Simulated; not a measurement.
# COH4, a composed functional: a self-consistent calculation at fixed positions

Program: an electronic-structure code (development build), plane waves with its own PAW datasets. The system is an isolated atom, molecule or cluster in a periodic box.

## Input

Lengths are in Å, energies in eV and positions fractional. Keys for the starting density, mixing and convergence are left out.

```yaml
crystal:
  lattice:
    - [13.42689, 0.0, 0.0]
    - [0.0, 14.499729, 0.0]
    - [0.0, 0.0, 13.281067]
  atoms:
    - { symbol: C, position: [0.519278712, 0.537059227, 0.524302422] }
    - { symbol: O, position: [0.560467586, 0.450051724, 0.552487889] }
    - { symbol: H, position: [0.558377229, 0.592988727, 0.555641621] }
    - { symbol: H, position: [0.439532414, 0.543521546, 0.544123065] }
    - { symbol: H, position: [0.521750854, 0.540090989, 0.444358379] }
    - { symbol: H, position: [0.544366586, 0.407011273, 0.504211946] }
kpoints:
  mp_grid: { grid: [1, 1, 1], shift: [0.0, 0.0, 0.0] }
magnetization:
  spin_polarized: false
scf:
  occupations: { method: gaussian, width: 0.0597 }
  lower_state_search: "off"
hamiltonian:
  pseudopotentials: { kind: paw }
  xc: { exchange: { pbe: 0.66, b88: 0.34 }, correlation: pbe }
basis:
  ecutwfc: 420
```

## Result

- Free energy: -882.5152 eV per cell, -147.0859 eV per atom (its zero depends on the PAW datasets)
- Energy extrapolated to zero smearing: -882.5152 eV per cell
- Valence electrons: 14
- k-points at the start of the run: 1
- Spin: not polarised

Electrons near each atom are the smooth valence density's integral over a sphere (radii in Å: C 1.06, O 0.95, H 0.66). The spheres may overlap, only waves up to 11 Å⁻¹ are summed, and the values aren't ionic charges.

| Atom | Electrons |
|---|---|
| C 1 | 4.80 |
| O 2 | 6.00 |
| H 3 | 0.93 |
| H 4 | 0.87 |
| H 5 | 0.93 |
| H 6 | 1.19 |

Long-wave Fourier components of the smooth valence density, as its integral over the cell times exp(-iG·r), in electrons:

| h k l | d, Å | Re | Im |
|---|---|---|---|
| 0 1 0 | 14.500 | -13.0 | -0.44 |
| 1 0 0 | 13.427 | -13.0 | 3.11 |
| 0 0 1 | 13.281 | -13.1 | 2.92 |
| 1 1 0 | 9.852 | 12.7 | -2.52 |
| 1 -1 0 | 9.852 | 11.5 | -3.21 |
| 0 1 1 | 9.794 | 12.6 | -2.30 |
| 0 1 -1 | 9.794 | 11.8 | 3.09 |
| 1 0 1 | 9.442 | 11.5 | -5.58 |
| 1 0 -1 | 9.442 | 13.0 | -0.23 |
| 1 1 1 | 7.912 | -11.5 | 5.03 |
| 1 1 -1 | 7.912 | -12.3 | -0.30 |
| 1 -1 1 | 7.912 | -9.74 | 5.24 |
| 1 -1 -1 | 7.912 | -11.9 | 0.71 |
| 0 2 0 | 7.250 | 10.3 | 0.83 |

This state isn't known to be the ground state.
